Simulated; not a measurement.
# H6Cs2Zn2, PBE with spin-orbit coupling: a self-consistent calculation at fixed positions

Program: an electronic-structure code (development build), plane waves with its own PAW datasets. The cell is a known structure type with other elements put in, at an estimated volume. It was generated, and needn't be a real material.

## Input

Lengths are in Å, energies in eV and positions fractional. Keys for the starting density, mixing and convergence are left out.

```yaml
crystal:
  lattice:
    - [5.167343, 0.0, 0.0]
    - [0.0, 6.017939, 0.0]
    - [-2.453811, 0.0, 7.565536]
  atoms:
    - { symbol: H, position: [0.907, 0.25, 0.6392] }
    - { symbol: H, position: [0.093, 0.75, 0.3608] }
    - { symbol: Cs, position: [0.1822, 0.75, 0.769] }
    - { symbol: Cs, position: [0.8178, 0.25, 0.231] }
    - { symbol: H, position: [0.6969, 0.4513, 0.8276] }
    - { symbol: H, position: [0.3031, 0.9513, 0.1724] }
    - { symbol: H, position: [0.3031, 0.5487, 0.1724] }
    - { symbol: H, position: [0.6969, 0.0487, 0.8276] }
    - { symbol: Zn, position: [0.761, 0.25, 0.7614] }
    - { symbol: Zn, position: [0.239, 0.75, 0.2386] }
kpoints:
  mp_grid: { grid: [4, 3, 3], shift: [0.5, 0.5, 0.0] }
magnetization:
  noncollinear: true
  spin_orbit: true
scf:
  occupations: { method: fermi_dirac }
hamiltonian:
  pseudopotentials: { kind: paw_fr }
  xc: pbe
basis:
  ecutwfc: 420
```

## Result

- Free energy: -18082.5758 eV per cell, -1808.2576 eV per atom (its zero depends on the PAW datasets)
- Energy extrapolated to zero smearing: -18082.5758 eV per cell
- Valence electrons: 48
- k-points at the start of the run: 12
- Spin: spinor wavefunctions, with every site's spin moment under 0.01 μB

Electrons near each atom are the smooth valence density's integral over a sphere (radii in Å: H 0.66, Cs 1.40, Zn 1.40). The spheres may overlap, only waves up to 11 Å⁻¹ are summed, and the values aren't ionic charges.

| Atom | Electrons |
|---|---|
| H 1 | 0.76 |
| H 2 | 0.76 |
| Cs 3 | 6.70 |
| Cs 4 | 6.70 |
| H 5 | 0.77 |
| H 6 | 0.77 |
| H 7 | 0.77 |
| H 8 | 0.77 |
| Zn 9 | 12.13 |
| Zn 10 | 12.13 |

Long-wave Fourier components of the smooth valence density, as its integral over the cell times exp(-iG·r), in electrons:

| h k l | d, Å | Re | Im |
|---|---|---|---|
| 0 0 1 | 7.566 | 3.98 | 0.00 |
| 1 0 0 | 4.915 | 6.54 | 0.00 |
| 1 0 -1 | 4.864 | 13.2 | 0.00 |
| 0 1 1 | 4.710 | 11.7 | 0.00 |
| 0 1 -1 | 4.710 | -11.7 | 0.00 |
| 1 1 0 | 3.807 | 28.9 | 0.00 |
| 1 -1 0 | 3.807 | -28.9 | 0.00 |
| 1 1 -1 | 3.783 | 3.57 | 0.00 |
| 1 -1 -1 | 3.783 | -3.57 | 0.00 |
| 0 0 2 | 3.783 | -29.6 | 0.00 |
| 1 0 1 | 3.640 | -15.9 | 0.00 |
| 1 0 -2 | 3.579 | -1.46 | 0.00 |
| 0 1 2 | 3.203 | 0.09 | 0.00 |
| 0 1 -2 | 3.203 | -0.09 | 0.00 |

This state isn't known to be the ground state.
